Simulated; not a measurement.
# Hg5Lu5, a composed functional: a self-consistent calculation at fixed positions

Program: an electronic-structure code (development build), plane waves with its own PAW datasets. The cell is a slab in vacuum. It was generated, and needn't be a real material.

## Input

Lengths are in Å, energies in eV and positions fractional. Keys for the starting density, mixing and convergence are left out.

```yaml
crystal:
  lattice:
    - [3.526977, 0.0, 0.0]
    - [-0.300384, 5.041274, 0.0]
    - [0.0, 0.0, 27.17204418]
  atoms:
    - { symbol: Hg, position: [0.046802, 0.698026, 0.32238881] }
    - { symbol: Hg, position: [0.05884, 0.242622, 0.40625012] }
    - { symbol: Hg, position: [0.967729, 0.80518, 0.49496385] }
    - { symbol: Hg, position: [0.024915, 0.278699, 0.5898059] }
    - { symbol: Hg, position: [0.15982, 0.83764, 0.66987187] }
    - { symbol: Lu, position: [0.503241, 0.195754, 0.31282152] }
    - { symbol: Lu, position: [0.514058, 0.7232, 0.41166755] }
    - { symbol: Lu, position: [0.53806, 0.237377, 0.49866688] }
    - { symbol: Lu, position: [0.668314, 0.803435, 0.58270729] }
    - { symbol: Lu, position: [0.650378, 0.245433, 0.68717849] }
kpoints:
  mp_grid: { grid: [5, 4, 1], shift: [0.5, 0.0, 0.0] }
magnetization:
  spin_polarized: false
scf:
  occupations: { method: fermi_dirac }
  lower_state_search: "off"
hamiltonian:
  pseudopotentials: { kind: paw }
  xc: { exchange: { pbe: 0.37, rpbe: 0.63 }, correlation: vwn5 }
efield:
  axis: 3
  dipole_correction: true
basis:
  ecutwfc: 420
```

## Result

- Free energy: -143708.0652 eV per cell, -14370.8065 eV per atom (its zero depends on the PAW datasets)
- Energy extrapolated to zero smearing: -143707.9319 eV per cell
- Valence electrons: 225
- k-points at the start of the run: 11
- Spin: not polarised

Electrons near each atom are the smooth valence density's integral over a sphere (radii in Å: Hg 1.40, Lu 1.40). The spheres may overlap, only waves up to 11 Å⁻¹ are summed, and the values aren't ionic charges.

| Atom | Electrons |
|---|---|
| Hg 1 | 18.76 |
| Hg 2 | 18.85 |
| Hg 3 | 19.01 |
| Hg 4 | 18.87 |
| Hg 5 | 18.83 |
| Lu 6 | 22.80 |
| Lu 7 | 22.98 |
| Lu 8 | 23.00 |
| Lu 9 | 23.09 |
| Lu 10 | 22.88 |

Long-wave Fourier components of the smooth valence density, as its integral over the cell times exp(-iG·r), in electrons:

| h k l | d, Å | Re | Im |
|---|---|---|---|
| 0 0 1 | 27.172 | -158 | -2.45 |
| 0 0 2 | 13.586 | 26.2 | 1.76 |
| 0 0 3 | 9.057 | 46.7 | 0.68 |
| 0 0 4 | 6.793 | -21.1 | -1.11 |
| 0 0 5 | 5.434 | -29.7 | -0.92 |
| 0 1 0 | 5.041 | 19.8 | -8.57 |
| 0 1 1 | 4.957 | -9.61 | 9.79 |
| 0 1 -1 | 4.957 | -17.1 | -9.63 |
| 0 1 2 | 4.726 | -1.33 | -0.32 |
| 0 1 -2 | 4.726 | 4.25 | 24.2 |
| 0 0 6 | 4.529 | 25.4 | 1.93 |
| 0 1 3 | 4.405 | 1.51 | 0.42 |
| 0 1 -3 | 4.405 | 3.73 | -13.1 |
| 0 1 4 | 4.048 | 6.72 | -13.8 |

This state isn't known to be the ground state.
